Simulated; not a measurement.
# MgZnAg2, r2SCAN with spin-orbit coupling: a self-consistent calculation at fixed positions

Program: an electronic-structure code (development build), plane waves with its own PAW datasets. The cell is strained, with displaced atoms. It was generated, and needn't be a real material.

## Input

Lengths are in Å, energies in eV and positions fractional. Keys for the starting density, mixing and convergence are left out.

```yaml
crystal:
  lattice:
    - [-0.005637, 3.195986, 3.228791]
    - [3.248375, -0.011035, 3.23419]
    - [3.240593, 3.193603, -0.003254]
  atoms:
    - { symbol: Mg, position: [0.019713, 0.012061, 0.987017] }
    - { symbol: Zn, position: [0.511761, 0.48916, 0.48136] }
    - { symbol: Ag, position: [0.241776, 0.266938, 0.252911] }
    - { symbol: Ag, position: [0.752653, 0.740654, 0.767032] }
kpoints:
  mp_grid: { grid: [5, 5, 5], shift: [0.0, 0.5, 0.5] }
magnetization:
  noncollinear: true
  spin_orbit: true
scf:
  occupations: { method: fermi_dirac }
hamiltonian:
  pseudopotentials: { kind: paw_fr }
  xc: r2scan
basis:
  ecutwfc: 500
```

## Result

- Free energy: -20442.7736 eV per cell, -5110.6934 eV per atom (its zero depends on the PAW datasets)
- Energy extrapolated to zero smearing: -20442.7543 eV per cell
- Valence electrons: 60
- k-points at the start of the run: 63
- Spin: spinor wavefunctions, with every site's spin moment under 0.01 μB

Electrons near each atom are the smooth valence density's integral over a sphere (radii in Å: Mg 1.40, Zn 1.40, Ag 1.40). The spheres may overlap, only waves up to 11 Å⁻¹ are summed, and the values aren't ionic charges.

| Atom | Electrons |
|---|---|
| Mg 1 | 9.05 |
| Zn 2 | 11.20 |
| Ag 3 | 18.16 |
| Ag 4 | 18.16 |

Long-wave Fourier components of the smooth valence density, as its integral over the cell times exp(-iG·r), in electrons:

| h k l | d, Å | Re | Im |
|---|---|---|---|
| 0 1 0 | 3.735 | -4.03 | -1.17 |
| 1 0 0 | 3.727 | -0.68 | -0.25 |
| 0 0 1 | 3.723 | -0.32 | -0.54 |
| 1 1 1 | 3.718 | -1.51 | -1.97 |
| 0 1 1 | 3.247 | -10.6 | 3.99 |
| 1 1 0 | 3.233 | -10.6 | -1.35 |
| 1 0 1 | 3.200 | -10.3 | 1.27 |
| 1 2 1 | 2.292 | 32.6 | -1.75 |
| 1 0 -1 | 2.290 | 32.6 | -1.03 |
| 1 -1 0 | 2.284 | 32.6 | -0.49 |
| 0 1 -1 | 2.277 | 32.5 | -0.56 |
| 1 1 2 | 2.275 | 32.4 | -1.19 |
| 2 1 1 | 2.271 | 32.5 | -2.22 |
| 0 2 1 | 1.958 | 1.52 | -2.19 |

This state isn't known to be the ground state.
